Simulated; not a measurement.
# HoGeAg2, PBE: a self-consistent calculation at fixed positions

Program: an electronic-structure code (development build), plane waves with its own PAW datasets. The cell is a known structure type with other elements put in, then strained and with its atoms displaced. It was generated, and needn't be a real material.

## Input

Lengths are in Å, energies in eV and positions fractional. Keys for the starting density, mixing and convergence are left out.

```yaml
crystal:
  lattice:
    - [-0.000772, 3.33201, 3.391183]
    - [3.380353, 0.007021, 3.383389]
    - [3.299824, 3.243689, 0.087549]
  atoms:
    - { symbol: Ho, position: [0.015467, 0.017738, 0.990955] }
    - { symbol: Ge, position: [0.50635, 0.493568, 0.492193] }
    - { symbol: Ag, position: [0.245955, 0.260037, 0.247262] }
    - { symbol: Ag, position: [0.754677, 0.748752, 0.737163] }
kpoints:
  mp_grid: { grid: [5, 5, 5], shift: [0.0, 0.0, 0.0] }
magnetization:
  spin_polarized: false
scf:
  occupations: { method: fermi_dirac }
  lower_state_search: "off"
hamiltonian:
  pseudopotentials: { kind: paw }
  xc: pbe
basis:
  ecutwfc: 420
```

## Result

- Free energy: -30793.7477 eV per cell, -7698.4369 eV per atom (its zero depends on the PAW datasets)
- Energy extrapolated to zero smearing: -30793.3985 eV per cell
- Valence electrons: 73
- k-points at the start of the run: 63
- Spin: not polarised

Electrons near each atom are the smooth valence density's integral over a sphere (radii in Å: Ho 1.40, Ge 1.40, Ag 1.40). The spheres may overlap, only waves up to 11 Å⁻¹ are summed, and the values aren't ionic charges.

| Atom | Electrons |
|---|---|
| Ho 1 | 19.13 |
| Ge 2 | 12.88 |
| Ag 3 | 18.22 |
| Ag 4 | 18.22 |

Long-wave Fourier components of the smooth valence density, as its integral over the cell times exp(-iG·r), in electrons:

| h k l | d, Å | Re | Im |
|---|---|---|---|
| 1 0 0 | 3.874 | 5.52 | -1.10 |
| 1 1 1 | 3.871 | 5.77 | -2.92 |
| 0 1 0 | 3.860 | 3.63 | -2.17 |
| 0 0 1 | 3.738 | 3.72 | 0.30 |
| 1 1 0 | 3.342 | -2.63 | -2.23 |
| 0 1 1 | 3.339 | -2.32 | -0.47 |
| 1 0 1 | 3.283 | -2.27 | -1.75 |
| 1 2 1 | 2.391 | 39.8 | -2.37 |
| 2 1 1 | 2.377 | 39.7 | -2.34 |
| 1 -1 0 | 2.371 | 39.9 | 0.03 |
| 1 0 -1 | 2.334 | 39.2 | -3.44 |
| 1 1 2 | 2.312 | 38.8 | 1.11 |
| 0 1 -1 | 2.308 | 38.7 | -3.43 |
| 2 2 1 | 2.037 | 0.85 | -3.77 |

This state isn't known to be the ground state.
